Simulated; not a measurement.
# IrCoO2, r2SCAN with spin-orbit coupling: a self-consistent calculation at fixed positions

Program: an electronic-structure code (development build), plane waves with its own PAW datasets. The cell is a known structure type with other elements put in, then strained and with its atoms displaced. It was generated, and needn't be a real material.

## Input

Lengths are in Å, energies in eV and positions fractional. Keys for the starting density, mixing and convergence are left out.

```yaml
crystal:
  lattice:
    - [1.419284, 2.488289, -0.001232]
    - [-1.40435, 2.479666, 0.000798]
    - [-0.00923, -1.65651, 5.906594]
  atoms:
    - { symbol: Ir, position: [0.994038, 0.999896, 0.994506], spin: 1, spin_axis: [-0.0015, -0.27003, 0.96285] }
    - { symbol: Co, position: [0.487466, 0.483552, 0.514871], spin: 3, spin_axis: [-0.0015, -0.27003, 0.96285] }
    - { symbol: O, position: [0.103225, 0.100314, 0.332554] }
    - { symbol: O, position: [0.87804, 0.883871, 0.679264] }
kpoints:
  mp_grid: { grid: [7, 7, 3], shift: [0.0, 0.5, 0.5] }
magnetization:
  noncollinear: true
  spin_orbit: true
scf:
  occupations: { method: fermi_dirac }
hamiltonian:
  pseudopotentials: { kind: paw_fr }
  xc: r2scan
basis:
  ecutwfc: 500
```

## Result

- Free energy: -18189.6846 eV per cell, -4547.4211 eV per atom (its zero depends on the PAW datasets)
- Energy extrapolated to zero smearing: -18189.6625 eV per cell
- Valence electrons: 46
- k-points at the start of the run: 147
- Spin: spinor wavefunctions, with every site's spin moment under 0.01 μB

Electrons near each atom are the smooth valence density's integral over a sphere (radii in Å: Ir 1.40, Co 1.39, O 0.95). The spheres may overlap, only waves up to 11 Å⁻¹ are summed, and the values aren't ionic charges.

| Atom | Electrons |
|---|---|
| Ir 1 | 16.22 |
| Co 2 | 17.68 |
| O 3 | 5.76 |
| O 4 | 5.89 |

Long-wave Fourier components of the smooth valence density, as its integral over the cell times exp(-iG·r), in electrons:

| h k l | d, Å | Re | Im |
|---|---|---|---|
| 0 0 1 | 5.906 | -5.94 | 2.11 |
| 0 0 2 | 2.953 | 17.0 | -1.23 |
| 1 1 -1 | 2.460 | 2.94 | -2.16 |
| 1 0 0 | 2.437 | 2.31 | -0.24 |
| 0 1 0 | 2.426 | 2.43 | -0.84 |
| 1 1 0 | 2.392 | 19.6 | 2.43 |
| 1 0 -1 | 2.372 | 19.8 | 2.04 |
| 0 1 -1 | 2.359 | 19.4 | 1.99 |
| 1 1 -2 | 2.167 | 10.1 | 2.38 |
| 1 0 1 | 2.150 | 10.5 | 0.20 |
| 0 1 1 | 2.144 | 10.5 | 0.27 |
| 1 1 1 | 2.034 | -9.68 | -0.84 |
| 1 0 -2 | 2.023 | -9.37 | -3.53 |
| 0 1 -2 | 2.013 | -9.26 | -3.89 |

This state isn't known to be the ground state.
